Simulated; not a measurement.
# Cd2C4N4, r2SCAN: a self-consistent calculation at fixed positions

Program: an electronic-structure code (development build), plane waves with its own PAW datasets. The cell is a slab in vacuum. It was generated, and needn't be a real material.

## Input

Lengths are in Å, energies in eV and positions fractional. Keys for the starting density, mixing and convergence are left out.

```yaml
crystal:
  lattice:
    - [6.459176, 0.0, 0.0]
    - [0.006123, 6.474107, 0.0]
    - [0.0, 0.0, 15.161196]
  atoms:
    - { symbol: Cd, position: [0.493673, 0.487523, 0.108104] }
    - { symbol: C, position: [0.204804, 0.198064, 0.401297] }
    - { symbol: C, position: [0.810477, 0.799098, 0.40077] }
    - { symbol: C, position: [0.804748, 0.193047, 0.237915] }
    - { symbol: C, position: [0.191896, 0.804812, 0.238408] }
    - { symbol: Cd, position: [0.008415, 0.989434, 0.316803] }
    - { symbol: "N", position: [0.303548, 0.297876, 0.021559] }
    - { symbol: "N", position: [0.703551, 0.705826, 0.022515] }
    - { symbol: "N", position: [0.705375, 0.302977, 0.198676] }
    - { symbol: "N", position: [0.293903, 0.704371, 0.196591] }
kpoints:
  mp_grid: { grid: [3, 3, 1], shift: [0.0, 0.5, 0.0] }
magnetization:
  spin_polarized: false
scf:
  occupations: { method: fermi_dirac }
  lower_state_search: "off"
hamiltonian:
  pseudopotentials: { kind: paw }
  xc: r2scan
basis:
  ecutwfc: 500
```

## Result

- Free energy: -19050.2705 eV per cell, -1905.0270 eV per atom (its zero depends on the PAW datasets)
- Energy extrapolated to zero smearing: -19049.8948 eV per cell
- Valence electrons: 76
- k-points at the start of the run: 5
- Spin: not polarised

Electrons near each atom are the smooth valence density's integral over a sphere (radii in Å: Cd 1.40, C 1.06, N 1.02). The spheres may overlap, only waves up to 11 Å⁻¹ are summed, and the values aren't ionic charges.

| Atom | Electrons |
|---|---|
| Cd 1 | 18.66 |
| C 2 | 2.96 |
| C 3 | 2.99 |
| C 4 | 4.69 |
| C 5 | 4.77 |
| Cd 6 | 19.08 |
| N 7 | 4.19 |
| N 8 | 4.13 |
| N 9 | 5.40 |
| N 10 | 5.40 |

Long-wave Fourier components of the smooth valence density, as the integral over the cell of the density times exp(-iG·r), in electrons:

| h k l | d, Å | Re | Im |
|---|---|---|---|
| 0 0 1 | 15.161 | 14.6 | -53.0 |
| 0 0 2 | 7.581 | -11.8 | -6.87 |
| 0 1 0 | 6.474 | -0.79 | -0.09 |
| 1 0 0 | 6.459 | -0.64 | -1.69 |
| 0 1 1 | 5.954 | -25.4 | -7.17 |
| 0 1 -1 | 5.954 | -26.1 | 4.19 |
| 1 0 1 | 5.942 | -27.2 | -6.06 |
| 1 0 -1 | 5.942 | -24.7 | 5.89 |
| 0 0 3 | 5.054 | 9.47 | -8.10 |
| 0 1 2 | 4.923 | -18.6 | 31.7 |
| 0 1 -2 | 4.923 | -14.6 | -33.7 |
| 1 0 2 | 4.917 | -16.9 | 33.1 |
| 1 0 -2 | 4.917 | -17.1 | -32.4 |
| 1 1 0 | 4.575 | 35.8 | 2.51 |

This state isn't known to be the ground state.
